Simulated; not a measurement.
# Ti4Sc4O8, PBE +U: a self-consistent calculation at fixed positions

Program: an electronic-structure code (development build), plane waves with its own PAW datasets. The cell is a known structure type with other elements put in, at an estimated volume. It was generated, and needn't be a real material.

## Input

Lengths are in Å, energies in eV and positions fractional. Keys for the starting density, mixing and convergence are left out.

```yaml
crystal:
  lattice:
    - [3.2912231, 0.0, 0.0]
    - [-1.64561206, 2.85028426, 0.0]
    - [0.0, 0.0, 23.32045755]
  atoms:
    - { symbol: Ti, position: [0.3333, 0.6667, 0.125], spin: 1.0 }
    - { symbol: Ti, position: [0.3333, 0.6667, 0.625], spin: 1.0 }
    - { symbol: Ti, position: [0.6666, 0.3333, 0.375], spin: 1.0 }
    - { symbol: Ti, position: [0.6666, 0.3333, 0.875], spin: 1.0 }
    - { symbol: Sc, position: [0.0, 0.0, 0.0] }
    - { symbol: Sc, position: [0.0, 0.0, 0.5] }
    - { symbol: Sc, position: [0.0, 0.0, 0.25] }
    - { symbol: Sc, position: [0.0, 0.0, 0.75] }
    - { symbol: O, position: [0.3333, 0.6667, 0.044775] }
    - { symbol: O, position: [0.3333, 0.6667, 0.544775] }
    - { symbol: O, position: [0.6666, 0.3333, 0.294775] }
    - { symbol: O, position: [0.6666, 0.3333, 0.794775] }
    - { symbol: O, position: [0.3333, 0.6667, 0.205225] }
    - { symbol: O, position: [0.3333, 0.6667, 0.705225] }
    - { symbol: O, position: [0.6667, 0.3334, 0.455225] }
    - { symbol: O, position: [0.6667, 0.3334, 0.955225] }
kpoints:
  mp_grid: { grid: [6, 6, 1], shift: [0.0, 0.0, 0.0] }
magnetization:
  spin_polarized: true
scf:
  occupations: { method: cold, width: 0.2679 }
hamiltonian:
  pseudopotentials: { kind: paw }
  xc: pbe
  hubbard:
    projectors: all-electron-ortho-atomic
    sites: [{ species: Ti, l: d, u_eff: 3.04 }]
basis:
  ecutwfc: 420
```

## Result

- Free energy: -23094.9184 eV per cell, -1443.4324 eV per atom (its zero depends on the PAW datasets)
- Energy extrapolated to zero smearing: -23094.9064 eV per cell
- Valence electrons: 140
- k-points at the start of the run: 20
- Spin: collinear
- Total spin moment of the cell: about 5.7 μB

Electrons near each atom are the smooth valence density's integral over a sphere (radii in Å: Ti 1.40, Sc 1.40, O 0.95). The spheres may overlap, only waves up to 11 Å⁻¹ are summed, and the values aren't ionic charges. The spin moments are the program's own, from other spheres that don't overlap.

| Atom | Electrons | Spin moment, μB |
|---|---|---|
| Ti 1 | 11.34 | 0.77 |
| Ti 2 | 11.34 | 0.77 |
| Ti 3 | 11.34 | 0.77 |
| Ti 4 | 11.34 | 0.77 |
| Sc 5 | 9.86 | -0.06 |
| Sc 6 | 9.86 | -0.06 |
| Sc 7 | 9.86 | -0.06 |
| Sc 8 | 9.86 | -0.06 |
| O 9 | 5.79 | 0.00 |
| O 10 | 5.79 | 0.00 |
| O 11 | 5.79 | 0.00 |
| O 12 | 5.79 | 0.00 |
| O 13 | 5.79 | 0.00 |
| O 14 | 5.79 | 0.00 |
| O 15 | 5.79 | 0.00 |
| O 16 | 5.79 | 0.00 |

Long-wave Fourier components of the smooth valence density, as its integral over the cell times exp(-iG·r), in electrons:

| h k l | d, Å | Re | Im |
|---|---|---|---|
| 0 0 4 | 5.830 | 14.7 | 0.00 |
| 0 0 8 | 2.915 | 31.4 | 0.00 |
| 0 1 0 | 2.850 | -7.10 | 0.00 |
| 1 -1 0 | 2.850 | -7.12 | -0.01 |
| 1 0 0 | 2.850 | -7.11 | -0.01 |
| 0 1 2 | 2.769 | 39.2 | 0.00 |
| 0 1 -2 | 2.769 | -39.2 | 0.00 |
| 1 -1 2 | 2.769 | 39.2 | 0.01 |
| 1 -1 -2 | 2.769 | -39.2 | -0.01 |
| 1 0 2 | 2.769 | -39.2 | -0.01 |
| 1 0 -2 | 2.769 | 39.2 | 0.01 |
| 0 1 4 | 2.561 | 27.4 | 0.00 |
| 0 1 -4 | 2.561 | 27.4 | 0.01 |
| 1 -1 4 | 2.561 | 27.4 | 0.00 |

This state isn't known to be the ground state.
